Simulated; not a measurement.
# Pt5Sr, a composed functional: a self-consistent calculation at fixed positions

Program: an electronic-structure code (development build), plane waves with its own PAW datasets. The cell matches entry 1523823 of the Crystallography Open Database, at 1.024 times its volume per atom.

## Input

Lengths are in Å, energies in eV and positions fractional. Keys for the starting density, mixing and convergence are left out.

```yaml
crystal:
  lattice:
    - [5.439748, 0.0, 0.0]
    - [-2.719874, 4.710961, 0.0]
    - [0.0, 0.0, 4.398566]
  atoms:
    - { symbol: Pt, position: [0.5, 0.0, 0.5] }
    - { symbol: Pt, position: [0.5, 0.5, 0.5] }
    - { symbol: Pt, position: [0.0, 0.5, 0.5] }
    - { symbol: Pt, position: [0.3333, 0.6667, 0.0] }
    - { symbol: Pt, position: [0.6666, 0.3333, 0.0] }
    - { symbol: Sr, position: [0.0, 0.0, 0.0] }
kpoints:
  mp_grid: { grid: [4, 4, 4], shift: [0.0, 0.0, 0.5] }
magnetization:
  spin_polarized: false
scf:
  occupations: { method: fermi_dirac }
  lower_state_search: "off"
hamiltonian:
  pseudopotentials: { kind: paw }
  xc: { exchange: { pbe: 0.49, slater: 0.51 }, correlation: lyp }
basis:
  ecutwfc: 420
```

## Result

- Free energy: -65075.8489 eV per cell, -10845.9748 eV per atom (its zero depends on the PAW datasets)
- Energy extrapolated to zero smearing: -65075.7930 eV per cell
- Valence electrons: 100
- k-points at the start of the run: 14
- Spin: not polarised

Electrons near each atom are the smooth valence density's integral over a sphere (radii in Å: Pt 1.40, Sr 1.40). The spheres may overlap, only waves up to 11 Å⁻¹ are summed, and the values aren't ionic charges.

| Atom | Electrons |
|---|---|
| Pt 1 | 17.07 |
| Pt 2 | 17.07 |
| Pt 3 | 17.07 |
| Pt 4 | 17.05 |
| Pt 5 | 17.05 |
| Sr 6 | 8.09 |

Long-wave Fourier components of the smooth valence density, as its integral over the cell times exp(-iG·r), in electrons:

| h k l | d, Å | Re | Im |
|---|---|---|---|
| 0 1 0 | 4.711 | -22.0 | 0.00 |
| 1 0 0 | 4.711 | -22.0 | 0.00 |
| 1 -1 0 | 4.711 | -22.0 | 0.00 |
| 0 0 1 | 4.399 | -7.29 | 0.00 |
| 0 1 1 | 3.215 | 4.96 | 0.00 |
| 0 1 -1 | 3.215 | 4.96 | 0.00 |
| 1 0 1 | 3.215 | 4.95 | 0.00 |
| 1 0 -1 | 3.215 | 4.95 | 0.00 |
| 1 -1 1 | 3.215 | 4.95 | 0.00 |
| 1 -1 -1 | 3.215 | 4.95 | 0.00 |
| 1 1 0 | 2.720 | 13.6 | 0.01 |
| 1 -2 0 | 2.720 | 13.6 | 0.01 |
| 2 -1 0 | 2.720 | 13.6 | 0.01 |
| 0 2 0 | 2.356 | 19.5 | 0.00 |

This state isn't known to be the ground state.
